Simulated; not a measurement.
# Al2HgSe4, r2SCAN: a self-consistent calculation at fixed positions

Program: an electronic-structure code (development build), plane waves with its own PAW datasets. The cell is strained, with displaced atoms. It was generated, and needn't be a real material.

## Input

Lengths are in Å, energies in eV and positions fractional. Keys for the starting density, mixing and convergence are left out.

```yaml
crystal:
  lattice:
    - [0.000915, 5.821835, 0.003821]
    - [5.81288, 0.000915, 0.005675]
    - [2.901559, 2.90778, -5.470688]
  atoms:
    - { symbol: Al, position: [0.740275, 0.252886, 0.506789] }
    - { symbol: Hg, position: [0.00203, 0.037882, 0.991708] }
    - { symbol: Se, position: [0.426381, 0.44316, 0.696107] }
    - { symbol: Se, position: [0.614148, 0.138981, 0.260217] }
    - { symbol: Se, position: [0.893358, 0.861897, 0.74224] }
    - { symbol: Se, position: [0.113409, 0.541395, 0.264341] }
    - { symbol: Al, position: [0.545492, 0.475398, 0.993096] }
kpoints:
  mp_grid: { grid: [4, 4, 4], shift: [0.0, 0.0, 0.0] }
magnetization:
  spin_polarized: false
scf:
  occupations: { method: fermi_dirac }
  lower_state_search: "off"
hamiltonian:
  pseudopotentials: { kind: paw }
  xc: r2scan
basis:
  ecutwfc: 500
```

## Result

- Free energy: -36825.9606 eV per cell, -5260.8515 eV per atom (its zero depends on the PAW datasets)
- Energy extrapolated to zero smearing: -36825.9605 eV per cell
- Valence electrons: 90
- k-points at the start of the run: 36
- Spin: not polarised

Electrons near each atom are the smooth valence density's integral over a sphere (radii in Å: Al 1.40, Hg 1.40, Se 1.40). The spheres may overlap, only waves up to 11 Å⁻¹ are summed, and the values aren't ionic charges.

| Atom | Electrons |
|---|---|
| Al 1 | 2.35 |
| Hg 2 | 18.59 |
| Se 3 | 15.10 |
| Se 4 | 15.29 |
| Se 5 | 15.09 |
| Se 6 | 15.18 |
| Al 7 | 2.23 |

Long-wave Fourier components of the smooth valence density, as its integral over the cell times exp(-iG·r), in electrons:

| h k l | d, Å | Re | Im |
|---|---|---|---|
| 0 0 1 | 5.475 | 9.45 | 0.20 |
| 1 0 0 | 5.143 | 13.7 | 4.19 |
| 0 1 0 | 5.138 | 6.07 | -7.02 |
| 1 0 1 | 5.138 | 15.7 | 0.47 |
| 0 1 1 | 5.130 | 6.47 | 0.81 |
| 1 1 1 | 4.114 | 14.3 | 7.05 |
| 1 -1 0 | 4.113 | 15.8 | 5.30 |
| 1 1 0 | 3.293 | 16.1 | 37.7 |
| 1 -1 1 | 3.289 | 15.8 | 46.9 |
| 1 -1 -1 | 3.288 | 7.33 | -42.5 |
| 1 1 2 | 3.285 | 17.3 | -47.0 |
| 1 0 -1 | 3.095 | 17.2 | 1.22 |
| 0 1 -1 | 3.094 | 26.0 | -3.12 |
| 1 0 2 | 3.091 | 9.46 | 4.40 |

This state isn't known to be the ground state.
